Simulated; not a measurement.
# LaH2, r2SCAN: a self-consistent calculation at fixed positions

Program: an electronic-structure code (development build), plane waves with its own PAW datasets. The cell is a slab in vacuum. It was generated, and needn't be a real material.

## Input

Lengths are in Å, energies in eV and positions fractional. Keys for the starting density, mixing and convergence are left out.

```yaml
crystal:
  lattice:
    - [3.932416, 0.0, 0.0]
    - [1.901215, 3.435512, 0.0]
    - [0.0, 0.0, 19.39263881]
  atoms:
    - { symbol: La, position: [0.283084, 0.27932, 0.56168936] }
    - { symbol: H, position: [0.298813, 0.244157, 0.43831064] }
    - { symbol: H, position: [0.946338, 0.962243, 0.50952178] }
kpoints:
  mp_grid: { grid: [5, 5, 1], shift: [0.0, 0.5, 0.0] }
magnetization:
  spin_polarized: false
scf:
  occupations: { method: fermi_dirac }
  lower_state_search: "off"
hamiltonian:
  pseudopotentials: { kind: paw }
  xc: r2scan
efield:
  axis: 3
  dipole_correction: true
basis:
  ecutwfc: 500
```

## Result

- Free energy: -6294.7027 eV per cell, -2098.2342 eV per atom (its zero depends on the PAW datasets)
- Energy extrapolated to zero smearing: -6294.6532 eV per cell
- Valence electrons: 13
- k-points at the start of the run: 13
- Spin: not polarised

Electrons near each atom are the smooth valence density's integral over a sphere (radii in Å: La 1.40, H 0.66). The spheres may overlap, only waves up to 11 Å⁻¹ are summed, and the values aren't ionic charges.

| Atom | Electrons |
|---|---|
| La 1 | 8.12 |
| H 2 | 0.54 |
| H 3 | 0.61 |

Long-wave Fourier components of the smooth valence density, as its integral over the cell times exp(-iG·r), in electrons:

| h k l | d, Å | Re | Im |
|---|---|---|---|
| 0 0 1 | 19.393 | -11.8 | 3.62 |
| 0 0 2 | 9.696 | 8.59 | -6.07 |
| 0 0 3 | 6.464 | -4.66 | 6.87 |
| 0 0 4 | 4.848 | 1.06 | -6.24 |
| 0 0 5 | 3.878 | 1.55 | 4.75 |
| 1 0 0 | 3.441 | -0.43 | -5.26 |
| 0 1 0 | 3.436 | -0.02 | -5.38 |
| 1 0 1 | 3.388 | 1.79 | 4.53 |
| 1 0 -1 | 3.388 | -1.13 | 5.01 |
| 1 1 0 | 3.385 | -4.47 | 2.50 |
| 0 1 1 | 3.383 | 1.38 | 4.60 |
| 0 1 -1 | 3.383 | -1.51 | 5.20 |
| 1 1 1 | 3.335 | 3.40 | -3.63 |
| 1 1 -1 | 3.335 | 4.63 | -1.02 |

This state isn't known to be the ground state.
